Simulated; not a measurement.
# Br8AuH2Rb2, BLYP: a self-consistent calculation at fixed positions

Program: an electronic-structure code (development build), plane waves with its own PAW datasets. The cell is a known structure type with other elements put in, at an estimated volume. It was generated, and needn't be a real material.

## Input

Lengths are in Å, energies in eV and positions fractional. Keys for the starting density, mixing and convergence are left out.

```yaml
crystal:
  lattice:
    - [5.791855, 3.468174, 0.0]
    - [5.791855, -3.468174, 0.0]
    - [3.342113, 0.0, -9.43783]
  atoms:
    - { symbol: Br, position: [0.9144, 0.9144, 0.695] }
    - { symbol: Br, position: [0.0856, 0.0856, 0.305] }
    - { symbol: Au, position: [0.0, 0.0, 0.0] }
    - { symbol: Br, position: [0.3484, 0.3484, 0.4979] }
    - { symbol: Br, position: [0.6516, 0.6516, 0.5021] }
    - { symbol: Br, position: [0.8968, 0.373, 0.8663] }
    - { symbol: Br, position: [0.627, 0.1032, 0.1337] }
    - { symbol: Br, position: [0.1032, 0.627, 0.1337] }
    - { symbol: Br, position: [0.373, 0.8968, 0.8663] }
    - { symbol: H, position: [0.1321, 0.1321, 0.6074] }
    - { symbol: H, position: [0.8679, 0.8679, 0.3926] }
    - { symbol: Rb, position: [0.3973, 0.3973, 0.8335] }
    - { symbol: Rb, position: [0.6027, 0.6027, 0.1665] }
kpoints:
  mp_grid: { grid: [3, 3, 2], shift: [0.5, 0.5, 0.5] }
magnetization:
  spin_polarized: false
scf:
  occupations: { method: fermi_dirac }
  lower_state_search: "off"
hamiltonian:
  pseudopotentials: { kind: paw }
  xc: blyp
basis:
  ecutwfc: 420
```

## Result

- Free energy: -42128.7838 eV per cell, -3240.6757 eV per atom (its zero depends on the PAW datasets)
- Energy extrapolated to zero smearing: -42128.6461 eV per cell
- Valence electrons: 95
- k-points at the start of the run: 6
- Spin: not polarised

Electrons near each atom are the smooth valence density's integral over a sphere (radii in Å: Br 1.40, Au 1.40, H 0.66, Rb 1.40). The spheres may overlap, only waves up to 11 Å⁻¹ are summed, and the values aren't ionic charges.

| Atom | Electrons |
|---|---|
| Br 1 | 5.88 |
| Br 2 | 5.88 |
| Au 3 | 18.15 |
| Br 4 | 5.85 |
| Br 5 | 5.85 |
| Br 6 | 6.18 |
| Br 7 | 6.18 |
| Br 8 | 6.18 |
| Br 9 | 6.18 |
| H 10 | 0.38 |
| H 11 | 0.38 |
| Rb 12 | 7.47 |
| Rb 13 | 7.47 |

Long-wave Fourier components of the smooth valence density, as its integral over the cell times exp(-iG·r), in electrons:

| h k l | d, Å | Re | Im |
|---|---|---|---|
| 0 0 1 | 9.438 | 24.4 | 0.00 |
| 0 1 0 | 5.855 | 10.5 | 0.00 |
| 1 0 0 | 5.855 | 10.5 | 0.00 |
| 1 1 1 | 5.606 | 15.0 | 0.00 |
| 1 1 0 | 5.460 | 18.6 | 0.00 |
| 0 1 1 | 5.430 | 17.0 | 0.00 |
| 1 0 1 | 5.430 | 17.0 | 0.00 |
| 0 0 2 | 4.719 | 9.57 | 0.00 |
| 0 1 -1 | 4.619 | 9.54 | 0.00 |
| 1 0 -1 | 4.619 | 9.54 | 0.00 |
| 1 1 2 | 4.363 | 18.6 | 0.00 |
| 1 1 -1 | 4.162 | 19.1 | 0.00 |
| 0 1 2 | 4.045 | 16.9 | 0.00 |
| 1 0 2 | 4.045 | 16.9 | 0.00 |

This state isn't known to be the ground state.
